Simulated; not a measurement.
# O8F2K4, BLYP: a self-consistent calculation at fixed positions

Program: an electronic-structure code (development build), plane waves with its own PAW datasets. The cell is a known structure type with other elements put in, then strained and with its atoms displaced. It was generated, and needn't be a real material.

## Input

Lengths are in Å, energies in eV and positions fractional. Keys for the starting density, mixing and convergence are left out.

```yaml
crystal:
  lattice:
    - [0.040704, 5.829397, -0.054275]
    - [5.759045, -2.873394, -0.091187]
    - [3.217154, 0.082493, -6.707152]
  atoms:
    - { symbol: O, position: [0.342734, 0.679832, 0.616148] }
    - { symbol: O, position: [0.665745, 0.325902, 0.37077] }
    - { symbol: F, position: [0.172968, 0.34207, 0.775498] }
    - { symbol: F, position: [0.828057, 0.642981, 0.225444] }
    - { symbol: O, position: [0.079557, 0.163881, 0.654603] }
    - { symbol: O, position: [0.911953, 0.824017, 0.355057] }
    - { symbol: O, position: [0.375489, 0.279682, 0.927565] }
    - { symbol: O, position: [0.101453, 0.724293, 0.070545] }
    - { symbol: O, position: [0.627376, 0.731779, 0.071926] }
    - { symbol: O, position: [0.900497, 0.286032, 0.926264] }
    - { symbol: K, position: [0.851282, 0.69257, 0.739329] }
    - { symbol: K, position: [0.156839, 0.313267, 0.258105] }
    - { symbol: K, position: [0.511808, 0.022468, 0.764256] }
    - { symbol: K, position: [0.495038, 0.980743, 0.236151] }
kpoints:
  mp_grid: { grid: [4, 4, 3], shift: [0.5, 0.5, 0.0] }
magnetization:
  spin_polarized: false
scf:
  occupations: { method: gaussian, width: 0.2152 }
  lower_state_search: "off"
hamiltonian:
  pseudopotentials: { kind: paw }
  xc: blyp
basis:
  ecutwfc: 420
```

## Result

- Free energy: -12318.8646 eV per cell, -879.9189 eV per atom (its zero depends on the PAW datasets)
- Energy extrapolated to zero smearing: -12318.6946 eV per cell
- Valence electrons: 98
- k-points at the start of the run: 24
- Spin: not polarised

Electrons near each atom are the smooth valence density's integral over a sphere (radii in Å: O 0.95, F 0.96, K 1.40). The spheres may overlap, only waves up to 11 Å⁻¹ are summed, and the values aren't ionic charges.

| Atom | Electrons |
|---|---|
| O 1 | 5.31 |
| O 2 | 5.35 |
| F 3 | 6.46 |
| F 4 | 6.47 |
| O 5 | 5.36 |
| O 6 | 5.32 |
| O 7 | 5.31 |
| O 8 | 5.32 |
| O 9 | 5.30 |
| O 10 | 5.31 |
| K 11 | 7.90 |
| K 12 | 7.88 |
| K 13 | 7.88 |
| K 14 | 7.90 |

Long-wave Fourier components of the smooth valence density, as its integral over the cell times exp(-iG·r), in electrons:

| h k l | d, Å | Re | Im |
|---|---|---|---|
| 0 0 1 | 6.639 | 8.09 | -0.02 |
| 0 1 1 | 5.428 | 6.41 | 0.24 |
| 0 1 0 | 5.160 | -1.81 | 0.05 |
| 1 0 0 | 5.085 | 4.61 | 0.49 |
| 1 -1 0 | 5.065 | 3.57 | -0.17 |
| 1 0 1 | 4.599 | 8.72 | 0.38 |
| 1 -1 -1 | 4.497 | 7.96 | -0.78 |
| 1 -1 1 | 3.679 | -10.3 | 0.74 |
| 1 0 -1 | 3.641 | -10.4 | -0.72 |
| 0 1 2 | 3.635 | 15.2 | 0.97 |
| 0 1 -1 | 3.399 | -10.5 | -1.46 |
| 0 0 2 | 3.320 | -23.1 | 0.23 |
| 1 1 1 | 3.231 | -7.25 | 0.47 |
| 1 -2 -1 | 3.185 | -6.67 | 0.40 |

This state isn't known to be the ground state.
